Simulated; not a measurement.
# Ni2Ti2F6, r2SCAN: a self-consistent calculation at fixed positions

Program: an electronic-structure code (development build), plane waves with its own PAW datasets. The cell is a known structure type with other elements put in, at an estimated volume. It was generated, and needn't be a real material.

## Input

Lengths are in Å, energies in eV and positions fractional. Keys for the starting density, mixing and convergence are left out.

```yaml
crystal:
  lattice:
    - [2.43133848, -1.69423386, -4.33856704]
    - [0.0, 2.96340753, -4.33856704]
    - [3.24558745, 1.69423386, 4.33856704]
  atoms:
    - { symbol: Ni, position: [0.353, 0.353, 0.059] }
    - { symbol: Ni, position: [0.647, 0.647, 0.941] }
    - { symbol: Ti, position: [0.142, 0.142, 0.426] }
    - { symbol: Ti, position: [0.858, 0.858, 0.574] }
    - { symbol: F, position: [0.555, 0.945, 0.75] }
    - { symbol: F, position: [0.25, 0.555, 0.75] }
    - { symbol: F, position: [0.945, 0.25, 0.75] }
    - { symbol: F, position: [0.445, 0.055, 0.25] }
    - { symbol: F, position: [0.75, 0.445, 0.25] }
    - { symbol: F, position: [0.055, 0.75, 0.25] }
kpoints:
  mp_grid: { grid: [4, 4, 4], shift: [0.0, 0.0, 0.5] }
magnetization:
  spin_polarized: false
scf:
  occupations: { method: fermi_dirac }
  lower_state_search: "off"
hamiltonian:
  pseudopotentials: { kind: paw }
  xc: r2scan
basis:
  ecutwfc: 500
```

## Result

- Free energy: -21558.3801 eV per cell, -2155.8380 eV per atom (its zero depends on the PAW datasets)
- Energy extrapolated to zero smearing: -21558.1542 eV per cell
- Valence electrons: 102
- k-points at the start of the run: 12
- Spin: not polarised

Electrons near each atom are the smooth valence density's integral over a sphere (radii in Å: Ni 1.38, Ti 1.40, F 0.96). The spheres may overlap, only waves up to 11 Å⁻¹ are summed, and the values aren't ionic charges.

| Atom | Electrons |
|---|---|
| Ni 1 | 17.57 |
| Ni 2 | 17.57 |
| Ti 3 | 11.17 |
| Ti 4 | 11.17 |
| F 5 | 6.78 |
| F 6 | 6.78 |
| F 7 | 6.78 |
| F 8 | 6.78 |
| F 9 | 6.78 |
| F 10 | 6.78 |

Long-wave Fourier components of the smooth valence density, as its integral over the cell times exp(-iG·r), in electrons:

| h k l | d, Å | Re | Im |
|---|---|---|---|
| 0 0 1 | 4.798 | 12.8 | 0.00 |
| 1 0 0 | 4.339 | -7.39 | 0.00 |
| 0 1 0 | 4.339 | -7.39 | 0.00 |
| 1 1 -1 | 4.339 | -7.39 | 0.00 |
| 0 1 -1 | 3.846 | -15.7 | 0.00 |
| 1 0 -1 | 3.846 | -15.7 | 0.00 |
| 1 1 0 | 3.846 | -15.7 | 0.00 |
| 1 0 1 | 2.823 | -32.0 | 0.00 |
| 1 1 -2 | 2.823 | -32.0 | 0.00 |
| 0 1 1 | 2.823 | -32.0 | 0.00 |
| 1 -1 0 | 2.627 | 24.2 | 0.00 |
| 1 2 -1 | 2.627 | 24.2 | 0.00 |
| 2 1 -1 | 2.627 | 24.2 | 0.00 |
| 0 1 -2 | 2.433 | -0.76 | 0.00 |

This state isn't known to be the ground state.
